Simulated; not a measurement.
# Hg2La, a composed functional: a self-consistent calculation at fixed positions

Program: an electronic-structure code (development build), plane waves with its own PAW datasets. The cell matches entry 1538192 of the Crystallography Open Database, at 1.002 times its volume per atom.

## Input

Lengths are in Å, energies in eV and positions fractional. Keys for the starting density, mixing and convergence are left out.

```yaml
crystal:
  lattice:
    - [4.96415316, 0.0, 0.0]
    - [-2.48207658, 4.29908674, 0.0]
    - [0.0, 0.0, 3.65305625]
  atoms:
    - { symbol: Hg, position: [0.3333, 0.6667, 0.45] }
    - { symbol: Hg, position: [0.6667, 0.3333, 0.55] }
    - { symbol: La, position: [0.0, 0.0, 0.0] }
kpoints:
  mp_grid: { grid: [4, 4, 5], shift: [0.0, 0.0, 0.5] }
magnetization:
  spin_polarized: false
scf:
  occupations: { method: gaussian, width: 0.0165 }
  lower_state_search: "off"
hamiltonian:
  pseudopotentials: { kind: paw }
  xc: { exchange: { rpw86: 0.59, slater: 0.41 }, correlation: pbesol }
basis:
  ecutwfc: 420
```

## Result

- Free energy: -33636.7368 eV per cell, -11212.2456 eV per atom (its zero depends on the PAW datasets)
- Energy extrapolated to zero smearing: -33636.7362 eV per cell
- Valence electrons: 51
- k-points at the start of the run: 27
- Spin: not polarised

Electrons near each atom are the smooth valence density's integral over a sphere (radii in Å: Hg 1.40, La 1.40). The spheres may overlap, only waves up to 11 Å⁻¹ are summed, and the values aren't ionic charges.

| Atom | Electrons |
|---|---|
| Hg 1 | 18.68 |
| Hg 2 | 18.68 |
| La 3 | 8.19 |

Long-wave Fourier components of the smooth valence density, as its integral over the cell times exp(-iG·r), in electrons:

| h k l | d, Å | Re | Im |
|---|---|---|---|
| 1 0 0 | 4.299 | -9.32 | 0.00 |
| 0 1 0 | 4.299 | -9.32 | 0.00 |
| 1 -1 0 | 4.299 | -9.34 | 0.00 |
| 0 0 1 | 3.653 | -22.1 | 0.00 |
| 1 0 1 | 2.784 | 8.25 | 0.00 |
| 1 0 -1 | 2.784 | 20.8 | 0.00 |
| 0 1 1 | 2.784 | 20.8 | 0.00 |
| 0 1 -1 | 2.784 | 8.25 | 0.00 |
| 1 -1 1 | 2.784 | 20.8 | 0.00 |
| 1 -1 -1 | 2.784 | 8.27 | 0.00 |
| 1 1 0 | 2.482 | 23.4 | 0.00 |
| 1 -2 0 | 2.482 | 23.4 | 0.00 |
| 2 -1 0 | 2.482 | 23.4 | 0.00 |
| 2 0 0 | 2.150 | -6.74 | 0.00 |

This state isn't known to be the ground state.
